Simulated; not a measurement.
# Eu2P2, PBE: a self-consistent calculation at fixed positions

Program: an electronic-structure code (development build), plane waves with its own PAW datasets. The cell is a known structure type with other elements put in, at an estimated volume. It was generated, and needn't be a real material.

## Input

Lengths are in Å, energies in eV and positions fractional. Keys for the starting density, mixing and convergence are left out.

```yaml
crystal:
  lattice:
    - [5.61855608, 2.80927804, 2.80927804]
    - [2.80927804, 5.61855608, 2.80927804]
    - [2.80927804, 2.80927804, 5.61855608]
  atoms:
    - { symbol: Eu, position: [0.0, 0.0, 0.0], spin: 6.0 }
    - { symbol: Eu, position: [0.5, 0.5, 0.5], spin: -6.0 }
    - { symbol: P, position: [0.25, 0.25, 0.25] }
    - { symbol: P, position: [0.75, 0.75, 0.75] }
kpoints:
  mp_grid: { grid: [5, 5, 5], shift: [0.0, 0.0, 0.0] }
magnetization:
  spin_polarized: true
scf:
  occupations: { method: fermi_dirac }
hamiltonian:
  pseudopotentials: { kind: paw }
  xc: pbe
basis:
  ecutwfc: 420
```

## Result

- Free energy: -19048.7985 eV per cell, -4762.1996 eV per atom (its zero depends on the PAW datasets)
- Energy extrapolated to zero smearing: -19048.6773 eV per cell
- Valence electrons: 44
- k-points at the start of the run: 19
- Spin: collinear
- Total spin moment of the cell: about 0.0 μB

Electrons near each atom are the smooth valence density's integral over a sphere (radii in Å: Eu 1.40, P 1.39). The spheres may overlap, only waves up to 11 Å⁻¹ are summed, and the values aren't ionic charges. The spin moments are the program's own, from other spheres that don't overlap.

| Atom | Electrons | Spin moment, μB |
|---|---|---|
| Eu 1 | 14.87 | 6.36 |
| Eu 2 | 14.87 | -6.36 |
| P 3 | 4.64 | 0.00 |
| P 4 | 4.64 | 0.00 |

Long-wave Fourier components of the smooth valence density, as its integral over the cell times exp(-iG·r), in electrons:

| h k l | d, Å | Re | Im |
|---|---|---|---|
| 0 1 1 | 3.244 | 16.3 | 0.00 |
| 1 0 1 | 3.244 | 16.3 | 0.00 |
| 1 1 0 | 3.244 | 16.3 | 0.00 |
| 2 2 2 | 3.244 | 16.3 | 0.00 |
| 1 1 2 | 2.809 | 21.3 | 0.00 |
| 1 2 1 | 2.809 | 21.3 | 0.00 |
| 2 1 1 | 2.809 | 21.3 | 0.00 |
| 2 3 3 | 1.986 | 12.2 | 0.00 |
| 0 1 -1 | 1.986 | 12.2 | 0.00 |
| 1 0 -1 | 1.986 | 12.2 | 0.00 |
| 1 -1 0 | 1.986 | 12.2 | 0.00 |
| 3 2 3 | 1.986 | 12.2 | 0.00 |
| 3 3 2 | 1.986 | 12.2 | 0.00 |
| 0 0 2 | 1.694 | 8.82 | 0.00 |

This state isn't known to be the ground state.
